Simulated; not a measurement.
# Ni2O4, PBEsol: a self-consistent calculation at fixed positions

Program: an electronic-structure code (development build), plane waves with its own PAW datasets. The cell is a known structure type with other elements put in, at an estimated volume. It was generated, and needn't be a real material. It carries a charge of +1 e.

## Input

Lengths are in Å, energies in eV and positions fractional. Keys for the starting density, mixing and convergence are left out.

```yaml
crystal:
  lattice:
    - [4.274494, 0.0, 0.0]
    - [0.0, 4.274494, 0.0]
    - [0.0, 0.0, 2.98929]
  atoms:
    - { symbol: Ni, position: [0.0, 0.0, 0.0] }
    - { symbol: Ni, position: [0.5, 0.5, 0.5] }
    - { symbol: O, position: [0.3077, 0.3077, 0.0] }
    - { symbol: O, position: [0.1923, 0.8077, 0.5] }
    - { symbol: O, position: [0.6923, 0.6923, 0.0] }
    - { symbol: O, position: [0.8077, 0.1923, 0.5] }
kpoints:
  mp_grid: { grid: [4, 4, 6], shift: [0.0, 0.0, 0.0] }
magnetization:
  spin_polarized: false
scf:
  occupations: { method: gaussian, width: 0.0178 }
  lower_state_search: "off"
hamiltonian:
  pseudopotentials: { kind: paw }
  xc: pbesol
total_charge: 1
basis:
  ecutwfc: 420
```

## Result

- Free energy: -13856.2422 eV per cell, -2309.3737 eV per atom (its zero depends on the PAW datasets)
- Energy extrapolated to zero smearing: -13856.2414 eV per cell
- Valence electrons: 59
- k-points at the start of the run: 24
- Spin: not polarised

Electrons near each atom are the smooth valence density's integral over a sphere (radii in Å: Ni 1.38, O 0.95). The spheres may overlap, only waves up to 11 Å⁻¹ are summed, and the values aren't ionic charges.

| Atom | Electrons |
|---|---|
| Ni 1 | 18.69 |
| Ni 2 | 18.69 |
| O 3 | 5.46 |
| O 4 | 5.46 |
| O 5 | 5.46 |
| O 6 | 5.46 |

Long-wave Fourier components of the smooth valence density, as the integral over the cell of the density times exp(-iG·r), in electrons:

| h k l | d, Å | Re | Im |
|---|---|---|---|
| 1 1 0 | 3.022 | 28.8 | 0.00 |
| 1 -1 0 | 3.022 | 28.8 | 0.00 |
| 0 1 1 | 2.450 | 18.7 | 0.00 |
| 0 1 -1 | 2.450 | 18.7 | 0.00 |
| 1 0 1 | 2.450 | 18.7 | 0.00 |
| 1 0 -1 | 2.450 | 18.7 | 0.00 |
| 0 2 0 | 2.137 | 12.4 | 0.00 |
| 2 0 0 | 2.137 | 12.4 | 0.00 |
| 1 1 1 | 2.125 | -11.0 | 0.00 |
| 1 1 -1 | 2.125 | -11.0 | 0.00 |
| 1 -1 1 | 2.125 | 11.0 | 0.00 |
| 1 -1 -1 | 2.125 | 11.0 | 0.00 |
| 1 2 0 | 1.912 | 6.81 | 0.00 |
| 1 -2 0 | 1.912 | -6.81 | 0.00 |

This state isn't known to be the ground state. Spin polarisation was switched off, and a magnetic state may lie much lower.
